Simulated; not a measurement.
# Zr2I6, PBE: a self-consistent calculation at fixed positions

Program: an electronic-structure code (development build), plane waves with its own PAW datasets. The cell matches entry 5910008 of the Crystallography Open Database, at 0.972 times its volume per atom.

## Input

Lengths are in Å, energies in eV and positions fractional. Keys for the starting density, mixing and convergence are left out.

```yaml
crystal:
  lattice:
    - [3.590844, 6.219521, 0.0]
    - [-3.590844, 6.219521, 0.0]
    - [0.0, 0.0, 6.577436]
  atoms:
    - { symbol: Zr, position: [0.0, 0.0, 0.0] }
    - { symbol: Zr, position: [0.0, 0.0, 0.5] }
    - { symbol: I, position: [0.325, 0.675, 0.25] }
    - { symbol: I, position: [0.325, 0.0, 0.75] }
    - { symbol: I, position: [0.0, 0.325, 0.25] }
    - { symbol: I, position: [0.675, 0.325, 0.75] }
    - { symbol: I, position: [0.675, 0.0, 0.25] }
    - { symbol: I, position: [0.0, 0.675, 0.75] }
kpoints:
  mp_grid: { grid: [3, 3, 3], shift: [0.0, 0.0, 0.0] }
magnetization:
  spin_polarized: false
scf:
  occupations: { method: fermi_dirac }
  lower_state_search: "off"
hamiltonian:
  pseudopotentials: { kind: paw }
  xc: pbe
basis:
  ecutwfc: 420
```

## Result

- Free energy: -53452.6440 eV per cell, -6681.5805 eV per atom (its zero depends on the PAW datasets)
- Energy extrapolated to zero smearing: -53452.6122 eV per cell
- Valence electrons: 126
- k-points at the start of the run: 6
- Spin: not polarised

Electrons near each atom are the smooth valence density's integral over a sphere (radii in Å: Zr 1.40, I 1.40). The spheres may overlap, only waves up to 11 Å⁻¹ are summed, and the values aren't ionic charges.

| Atom | Electrons |
|---|---|
| Zr 1 | 10.04 |
| Zr 2 | 10.04 |
| I 3 | 15.17 |
| I 4 | 15.17 |
| I 5 | 15.17 |
| I 6 | 15.17 |
| I 7 | 15.17 |
| I 8 | 15.17 |

Long-wave Fourier components of the smooth valence density, as its integral over the cell times exp(-iG·r), in electrons:

| h k l | d, Å | Re | Im |
|---|---|---|---|
| 0 1 0 | 6.220 | 22.4 | 0.00 |
| 1 0 0 | 6.220 | 22.4 | 0.00 |
| 1 1 0 | 6.220 | 22.4 | 0.00 |
| 1 2 0 | 3.591 | -20.5 | 0.00 |
| 1 -1 0 | 3.591 | -20.5 | 0.00 |
| 2 1 0 | 3.591 | -20.5 | 0.00 |
| 0 0 2 | 3.289 | -52.7 | 0.00 |
| 1 2 1 | 3.152 | 54.6 | 0.00 |
| 1 2 -1 | 3.152 | -54.6 | 0.00 |
| 1 -1 1 | 3.152 | 54.6 | 0.00 |
| 1 -1 -1 | 3.152 | -54.6 | 0.00 |
| 2 1 1 | 3.152 | -54.6 | 0.00 |
| 2 1 -1 | 3.152 | 54.6 | 0.00 |
| 0 2 0 | 3.110 | 8.50 | 0.00 |

This state isn't known to be the ground state.
